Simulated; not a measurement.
# Os2YbGe2, r2SCAN: a self-consistent calculation at fixed positions

Program: an electronic-structure code (development build), plane waves with its own PAW datasets. The cell is a known structure type with other elements put in, then strained and with its atoms displaced. It was generated, and needn't be a real material.

## Input

Lengths are in Å, energies in eV and positions fractional. Keys for the starting density, mixing and convergence are left out.

```yaml
crystal:
  lattice:
    - [-0.005529, 4.097102, 0.000484]
    - [4.104474, -0.005529, 0.00604]
    - [2.042372, 2.045217, -4.822869]
  atoms:
    - { symbol: Os, position: [0.753468, 0.245887, 0.501678] }
    - { symbol: Os, position: [0.289621, 0.798632, 0.469117] }
    - { symbol: Yb, position: [0.991213, 0.076786, 0.046724] }
    - { symbol: Ge, position: [0.321104, 0.378732, 0.249608] }
    - { symbol: Ge, position: [0.591634, 0.555711, 0.778193] }
kpoints:
  mp_grid: { grid: [5, 5, 4], shift: [0.5, 0.0, 0.0] }
magnetization:
  spin_polarized: false
scf:
  occupations: { method: fermi_dirac }
  lower_state_search: "off"
hamiltonian:
  pseudopotentials: { kind: paw }
  xc: r2scan
basis:
  ecutwfc: 500
```

## Result

- Free energy: -45205.8488 eV per cell, -9041.1698 eV per atom (its zero depends on the PAW datasets)
- Energy extrapolated to zero smearing: -45205.7696 eV per cell
- Valence electrons: 84
- k-points at the start of the run: 51
- Spin: not polarised

Electrons near each atom are the smooth valence density's integral over a sphere (radii in Å: Os 1.40, Yb 1.40, Ge 1.40). The spheres may overlap, only waves up to 11 Å⁻¹ are summed, and the values aren't ionic charges.

| Atom | Electrons |
|---|---|
| Os 1 | 15.35 |
| Os 2 | 15.26 |
| Yb 3 | 22.32 |
| Ge 4 | 14.30 |
| Ge 5 | 13.75 |

Long-wave Fourier components of the smooth valence density, as its integral over the cell times exp(-iG·r), in electrons:

| h k l | d, Å | Re | Im |
|---|---|---|---|
| 0 0 1 | 4.826 | -3.83 | -8.43 |
| 0 1 0 | 3.781 | 1.98 | -12.9 |
| 0 1 1 | 3.773 | -1.20 | -14.5 |
| 1 0 0 | 3.772 | 2.15 | -2.52 |
| 1 0 1 | 3.771 | 0.94 | -7.65 |
| 1 -1 0 | 2.904 | 14.4 | 9.48 |
| 1 1 1 | 2.896 | 12.5 | -0.13 |
| 0 1 -1 | 2.536 | 18.1 | 0.45 |
| 1 0 -1 | 2.531 | 28.1 | 8.48 |
| 1 0 2 | 2.530 | 22.9 | -6.46 |
| 0 1 2 | 2.529 | 19.4 | -12.5 |
| 1 -1 1 | 2.490 | 34.9 | 4.81 |
| 1 -1 -1 | 2.486 | 20.8 | 8.86 |
| 1 1 0 | 2.486 | 29.1 | -8.59 |

This state isn't known to be the ground state.
